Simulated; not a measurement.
# Se2O6Pb2, a composed functional: a self-consistent calculation at fixed positions

Program: an electronic-structure code (development build), plane waves with its own PAW datasets. The cell is strained, with displaced atoms. It was generated, and needn't be a real material.

## Input

Lengths are in Å, energies in eV and positions fractional. Keys for the starting density, mixing and convergence are left out.

```yaml
crystal:
  lattice:
    - [4.404699, -0.030972, 0.005366]
    - [-0.037593, 5.379919, 0.013262]
    - [-1.804668, 0.028016, 6.149873]
  atoms:
    - { symbol: Se, position: [0.088566, 0.73782, 0.174051] }
    - { symbol: Se, position: [0.934279, 0.263661, 0.84553] }
    - { symbol: O, position: [0.72125, 0.756822, 0.140885] }
    - { symbol: O, position: [0.270679, 0.250545, 0.862277] }
    - { symbol: Pb, position: [0.64187, 0.239952, 0.302938] }
    - { symbol: Pb, position: [0.360771, 0.757036, 0.693373] }
    - { symbol: O, position: [0.205861, 0.504228, 0.32517] }
    - { symbol: O, position: [0.774943, 0.996404, 0.670837] }
    - { symbol: O, position: [0.790341, 0.483228, 0.67101] }
    - { symbol: O, position: [0.205306, 0.98746, 0.342443] }
kpoints:
  mp_grid: { grid: [4, 4, 3], shift: [0.0, 0.5, 0.5] }
magnetization:
  spin_polarized: false
scf:
  occupations: { method: methfessel_paxton, width: 0.1295 }
  lower_state_search: "off"
hamiltonian:
  pseudopotentials: { kind: paw }
  xc: { exchange: { rpw86: 0.56, slater: 0.44 }, correlation: vwn5 }
basis:
  ecutwfc: 420
```

## Result

- Free energy: -38104.2395 eV per cell, -3810.4239 eV per atom (its zero depends on the PAW datasets)
- Energy extrapolated to zero smearing: -38104.2395 eV per cell
- Valence electrons: 96
- k-points at the start of the run: 24
- Spin: not polarised

Electrons near each atom are the smooth valence density's integral over a sphere (radii in Å: Se 1.40, O 0.95, Pb 1.40). The spheres may overlap, only waves up to 11 Å⁻¹ are summed, and the values aren't ionic charges.

| Atom | Electrons |
|---|---|
| Se 1 | 17.87 |
| Se 2 | 17.95 |
| O 3 | 5.91 |
| O 4 | 6.13 |
| Pb 5 | 11.82 |
| Pb 6 | 11.89 |
| O 7 | 5.93 |
| O 8 | 5.70 |
| O 9 | 5.87 |
| O 10 | 5.79 |

Long-wave Fourier components of the smooth valence density, as its integral over the cell times exp(-iG·r), in electrons:

| h k l | d, Å | Re | Im |
|---|---|---|---|
| 0 0 1 | 6.152 | 2.87 | -0.84 |
| 0 1 0 | 5.380 | -0.78 | 0.19 |
| 1 0 0 | 4.228 | 13.3 | -1.31 |
| 0 1 1 | 4.060 | 10.2 | -1.73 |
| 1 0 -1 | 4.055 | 17.5 | 0.45 |
| 0 1 -1 | 4.040 | -13.7 | -1.56 |
| 1 -1 0 | 3.344 | -17.4 | 1.62 |
| 1 1 0 | 3.305 | 12.0 | -0.47 |
| 1 -1 -1 | 3.261 | 28.4 | 0.49 |
| 1 1 -1 | 3.215 | -32.4 | 0.96 |
| 1 0 1 | 3.102 | 4.10 | -0.39 |
| 0 0 2 | 3.076 | -32.9 | 1.19 |
| 1 0 -2 | 2.905 | -10.8 | -1.93 |
| 1 -1 1 | 2.695 | -16.7 | 2.94 |

This state isn't known to be the ground state.
